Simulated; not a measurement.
# Cu2O4Ca4Cl4Br, r2SCAN: a self-consistent calculation at fixed positions

Program: an electronic-structure code (development build), plane waves with its own PAW datasets. The cell is a crystal's, with a point defect. It was generated, and needn't be a real material.

## Input

Lengths are in Å, energies in eV and positions fractional. Keys for the starting density, mixing and convergence are left out.

```yaml
crystal:
  lattice:
    - [-0.020933, 8.173174, -0.001895]
    - [4.081601, -0.010467, -0.003236]
    - [2.041835, 2.039895, -7.903561]
  atoms:
    - { symbol: Cu, position: [0.979437, 0.031233, 0.030653], spin: 1.0 }
    - { symbol: Cu, position: [0.509848, 0.009735, 0.028389], spin: 1.0 }
    - { symbol: O, position: [0.231938, 0.986012, 0.983924] }
    - { symbol: O, position: [0.760033, 0.971589, 0.002134] }
    - { symbol: O, position: [0.037209, 0.497116, 0.995467] }
    - { symbol: O, position: [0.486629, 0.521037, 0.97647] }
    - { symbol: Ca, position: [0.197381, 0.374195, 0.218237] }
    - { symbol: Ca, position: [0.69812, 0.485388, 0.181315] }
    - { symbol: Ca, position: [0.309108, 0.581057, 0.809404] }
    - { symbol: Ca, position: [0.81476, 0.689761, 0.756448] }
    - { symbol: Cl, position: [0.104534, 0.169763, 0.642782] }
    - { symbol: Cl, position: [0.555952, 0.267446, 0.607654] }
    - { symbol: Cl, position: [0.40655, 0.735829, 0.392753] }
    - { symbol: Cl, position: [0.873034, 0.91794, 0.389226] }
    - { symbol: Br, position: [0.121925, 0.745253, 0.495371] }
kpoints:
  mp_grid: { grid: [3, 5, 3], shift: [0.0, 0.5, 0.5] }
magnetization:
  spin_polarized: true
scf:
  occupations: { method: fermi_dirac, width: 0.0197 }
hamiltonian:
  pseudopotentials: { kind: paw }
  xc: r2scan
basis:
  ecutwfc: 500
```

## Result

- Free energy: -29961.2455 eV per cell, -1997.4164 eV per atom (its zero depends on the PAW datasets)
- Energy extrapolated to zero smearing: -29961.2429 eV per cell
- Valence electrons: 137
- k-points at the start of the run: 23
- Spin: collinear
- Total spin moment of the cell: about 0.2 μB

Electrons near each atom are the smooth valence density's integral over a sphere (radii in Å: Cu 1.40, O 0.95, Ca 1.40, Cl 1.28, Br 1.40). The spheres may overlap, only waves up to 11 Å⁻¹ are summed, and the values aren't ionic charges. The spin moments are the program's own, from other spheres that don't overlap.

| Atom | Electrons | Spin moment, μB |
|---|---|---|
| Cu 1 | 18.96 | -0.03 |
| Cu 2 | 18.47 | -0.30 |
| O 3 | 5.57 | -0.04 |
| O 4 | 5.71 | -0.04 |
| O 5 | 5.61 | -0.01 |
| O 6 | 5.63 | -0.08 |
| Ca 7 | 8.35 | 0.00 |
| Ca 8 | 8.47 | 0.01 |
| Ca 9 | 8.50 | 0.00 |
| Ca 10 | 8.28 | 0.01 |
| Cl 11 | 6.44 | 0.10 |
| Cl 12 | 6.24 | 0.00 |
| Cl 13 | 6.34 | 0.07 |
| Cl 14 | 6.28 | 0.06 |
| Br 15 | 6.58 | 0.22 |

Long-wave Fourier components of the smooth valence density, as its integral over the cell times exp(-iG·r), in electrons:

| h k l | d, Å | Re | Im |
|---|---|---|---|
| 1 0 0 | 7.912 | 3.63 | -3.47 |
| 0 0 1 | 7.902 | 43.1 | -3.97 |
| 1 0 1 | 6.459 | -0.09 | 4.40 |
| 1 0 -1 | 4.999 | -4.85 | 4.31 |
| 2 0 1 | 3.957 | 14.6 | -0.43 |
| 2 0 0 | 3.956 | 17.4 | -1.47 |
| 0 1 1 | 3.953 | 16.6 | -9.57 |
| 1 0 2 | 3.953 | 7.08 | -1.99 |
| 0 0 2 | 3.951 | 34.1 | -11.2 |
| 0 1 0 | 3.950 | 17.1 | 4.36 |
| 1 -1 0 | 3.634 | 11.0 | 8.45 |
| 1 1 1 | 3.621 | -9.03 | -2.14 |
| 1 -1 -1 | 3.458 | -3.31 | 7.37 |
| 1 1 0 | 3.442 | 3.38 | 5.98 |

A later search on this cell and these settings reached a state 2.4 meV per atom lower, so the state above isn't the ground state.
